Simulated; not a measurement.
# Pt2Si2, HSE06 with spin-orbit coupling: a self-consistent calculation at fixed positions

Program: an electronic-structure code (development build), plane waves with its own PAW datasets. The cell is a known structure type with other elements put in, then strained and with its atoms displaced. It was generated, and needn't be a real material.

## Input

Lengths are in Å, energies in eV and positions fractional. Keys for the starting density, mixing and convergence are left out.

```yaml
crystal:
  lattice:
    - [1.868126, 3.247079, -0.028162]
    - [-2.012218, 3.330271, -0.029192]
    - [0.001244, -0.040016, 4.471314]
  atoms:
    - { symbol: Pt, position: [0.958922, 0.020575, 0.000647] }
    - { symbol: Pt, position: [0.955222, 0.978708, 0.521694] }
    - { symbol: Si, position: [0.377454, 0.282303, 0.239223] }
    - { symbol: Si, position: [0.683649, 0.649876, 0.728558] }
kpoints:
  mp_grid: { grid: [3, 3, 2], shift: [0, 0, 0] }
magnetization:
  noncollinear: true
  spin_orbit: true
scf:
  occupations: { method: methfessel_paxton, width: 0.1388 }
hamiltonian:
  pseudopotentials: { kind: paw_fr }
  xc: hse06
basis:
  ecutwfc: 420
```

## Result

The hybrid ran on the mesh above. Its free energy and density were then corrected to a 6×5×4 mesh, by adding the change that a PBE run showed between the two meshes.

- Free energy: -26344.3958 eV per cell, -6586.0990 eV per atom (its zero depends on the PAW datasets)
- Valence electrons: 44
- k-points at the start of the run: 10
- Spin: spinor wavefunctions, with every site's spin moment under 0.01 μB

Electrons near each atom are the smooth valence density's integral over a sphere (radii in Å: Pt 1.40, Si 1.40). The spheres may overlap, only waves up to 11 Å⁻¹ are summed, and the values aren't ionic charges.

| Atom | Electrons |
|---|---|
| Pt 1 | 18.19 |
| Pt 2 | 18.25 |
| Si 3 | 4.00 |
| Si 4 | 3.99 |

Long-wave Fourier components of the smooth valence density, as the integral over the cell of the density times exp(-iG·r), in electrons:

| h k l | d, Å | Re | Im |
|---|---|---|---|
| 0 0 1 | 4.471 | -0.01 | 1.84 |
| 0 1 0 | 3.405 | 22.8 | -0.21 |
| 1 1 0 | 3.286 | 21.0 | 6.28 |
| 1 0 0 | 3.278 | 21.1 | 6.64 |
| 0 1 -1 | 2.721 | 1.63 | -3.75 |
| 0 1 1 | 2.697 | -1.30 | -1.74 |
| 1 1 -1 | 2.670 | 0.26 | -3.70 |
| 1 0 -1 | 2.655 | 1.54 | -1.74 |
| 1 0 1 | 2.632 | -1.19 | 1.11 |
| 1 1 1 | 2.626 | 1.38 | -1.35 |
| 0 0 2 | 2.235 | 14.5 | -2.29 |
| 1 2 0 | 1.944 | 11.0 | 3.11 |
| 1 -1 0 | 1.939 | 11.3 | 3.14 |
| 0 1 -2 | 1.877 | 10.7 | 1.55 |

This state isn't known to be the ground state.
